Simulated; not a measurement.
# GaHGeBa, PBE with spin-orbit coupling: a self-consistent calculation at fixed positions

Program: an electronic-structure code (development build), plane waves with its own PAW datasets. The cell is a known structure type with other elements put in, at an estimated volume. It was generated, and needn't be a real material.

## Input

Lengths are in Å, energies in eV and positions fractional. Keys for the starting density, mixing and convergence are left out.

```yaml
crystal:
  lattice:
    - [4.420651, 0.0, 0.0]
    - [-2.210326, 3.828397, 0.0]
    - [0.0, 0.0, 5.223925]
  atoms:
    - { symbol: Ga, position: [0.6667, 0.3333, 0.5877] }
    - { symbol: H, position: [0.6667, 0.3333, 0.9092] }
    - { symbol: Ge, position: [0.3333, 0.6667, 0.4594] }
    - { symbol: Ba, position: [0.0, 0.0, 0.0] }
kpoints:
  mp_grid: { grid: [5, 5, 4], shift: [0.0, 0.0, 0.5] }
magnetization:
  noncollinear: true
  spin_orbit: true
scf:
  occupations: { method: fermi_dirac, width: 0.0351 }
hamiltonian:
  pseudopotentials: { kind: paw_fr }
  xc: pbe
basis:
  ecutwfc: 420
```

## Result

- Free energy: -14050.3090 eV per cell, -3512.5772 eV per atom (its zero depends on the PAW datasets)
- Energy extrapolated to zero smearing: -14050.3089 eV per cell
- Valence electrons: 38
- k-points at the start of the run: 30
- Spin: spinor wavefunctions, with every site's spin moment under 0.01 μB

Electrons near each atom are the smooth valence density's integral over a sphere (radii in Å: Ga 1.40, H 0.66, Ge 1.40, Ba 1.40). The spheres may overlap, only waves up to 11 Å⁻¹ are summed, and the values aren't ionic charges.

| Atom | Electrons |
|---|---|
| Ga 1 | 12.10 |
| H 2 | 0.69 |
| Ge 3 | 12.87 |
| Ba 4 | 7.38 |

Long-wave Fourier components of the smooth valence density, as its integral over the cell times exp(-iG·r), in electrons:

| h k l | d, Å | Re | Im |
|---|---|---|---|
| 0 0 1 | 5.224 | -14.0 | 3.32 |
| 0 1 0 | 3.828 | -6.11 | 0.00 |
| 1 0 0 | 3.828 | -6.11 | 0.00 |
| 1 -1 0 | 3.828 | -6.12 | 0.00 |
| 0 1 1 | 3.088 | 18.7 | -3.33 |
| 0 1 -1 | 3.088 | 5.26 | -0.64 |
| 1 0 1 | 3.088 | 5.26 | 0.64 |
| 1 0 -1 | 3.088 | 18.7 | 3.33 |
| 1 -1 1 | 3.088 | 18.7 | -3.33 |
| 1 -1 -1 | 3.088 | 5.27 | -0.63 |
| 0 0 2 | 2.612 | 14.2 | -2.56 |
| 1 1 0 | 2.210 | 17.4 | 0.00 |
| 1 -2 0 | 2.210 | 17.4 | 0.00 |
| 2 -1 0 | 2.210 | 17.4 | 0.00 |

This state isn't known to be the ground state.
